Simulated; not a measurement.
# O6Ba2Se2Ca, RPBE: a self-consistent calculation at fixed positions

Program: an electronic-structure code (development build), plane waves with its own PAW datasets. The cell is a known structure type with other elements put in, at an estimated volume. It was generated, and needn't be a real material.

## Input

Lengths are in Å, energies in eV and positions fractional. Keys for the starting density, mixing and convergence are left out.

```yaml
crystal:
  lattice:
    - [0.0, 5.887353, 0.0]
    - [5.221883, -2.943677, 0.0]
    - [-1.693882, 2.943677, -6.266303]
  atoms:
    - { symbol: O, position: [0.278, 0.378, 0.822] }
    - { symbol: O, position: [0.722, 0.622, 0.178] }
    - { symbol: Ba, position: [0.21117, 0.73919, 0.31685] }
    - { symbol: Ba, position: [0.78883, 0.26081, 0.68315] }
    - { symbol: O, position: [0.297, 0.7617, 0.7257] }
    - { symbol: O, position: [0.261, 0.2383, 0.2743] }
    - { symbol: O, position: [0.703, 0.2383, 0.2743] }
    - { symbol: O, position: [0.739, 0.7617, 0.7257] }
    - { symbol: Se, position: [0.437, 0.626, 0.752] }
    - { symbol: Se, position: [0.563, 0.374, 0.248] }
    - { symbol: Ca, position: [0.0, 0.0, 0.0] }
kpoints:
  mp_grid: { grid: [4, 4, 3], shift: [0.0, 0.5, 0.5] }
magnetization:
  spin_polarized: false
scf:
  occupations: { method: fermi_dirac, width: 0.101 }
  lower_state_search: "off"
hamiltonian:
  pseudopotentials: { kind: paw }
  xc: rpbe
basis:
  ecutwfc: 420
```

## Result

- Free energy: -28093.3254 eV per cell, -2553.9387 eV per atom (its zero depends on the PAW datasets)
- Energy extrapolated to zero smearing: -28093.2676 eV per cell
- Valence electrons: 98
- k-points at the start of the run: 24
- Spin: not polarised

Electrons near each atom are the smooth valence density's integral over a sphere (radii in Å: O 0.95, Ba 1.40, Se 1.40, Ca 1.40). The spheres may overlap, only waves up to 11 Å⁻¹ are summed, and the values aren't ionic charges.

| Atom | Electrons |
|---|---|
| O 1 | 6.09 |
| O 2 | 6.09 |
| Ba 3 | 7.38 |
| Ba 4 | 7.38 |
| O 5 | 6.04 |
| O 6 | 6.04 |
| O 7 | 6.04 |
| O 8 | 6.04 |
| Se 9 | 19.73 |
| Se 10 | 19.73 |
| Ca 11 | 8.41 |

Long-wave Fourier components of the smooth valence density, as its integral over the cell times exp(-iG·r), in electrons:

| h k l | d, Å | Re | Im |
|---|---|---|---|
| 0 0 1 | 6.266 | 4.26 | 0.00 |
| 0 1 0 | 5.041 | -18.4 | 0.00 |
| 1 0 0 | 4.943 | -20.1 | 0.00 |
| 1 -1 1 | 4.943 | -20.1 | 0.00 |
| 0 1 -1 | 4.550 | 26.3 | 0.00 |
| 1 0 1 | 4.509 | 14.1 | 0.00 |
| 1 -1 0 | 4.509 | 14.1 | 0.00 |
| 0 1 1 | 3.506 | -18.4 | 0.00 |
| 1 0 -1 | 3.459 | -4.82 | 0.00 |
| 1 -1 2 | 3.459 | -4.82 | 0.00 |
| 0 0 2 | 3.133 | -43.7 | 0.00 |
| 0 1 -2 | 3.040 | 18.8 | 0.00 |
| 1 0 2 | 3.038 | 40.4 | 0.00 |
| 1 -1 -1 | 3.038 | 40.4 | 0.00 |

This state isn't known to be the ground state.
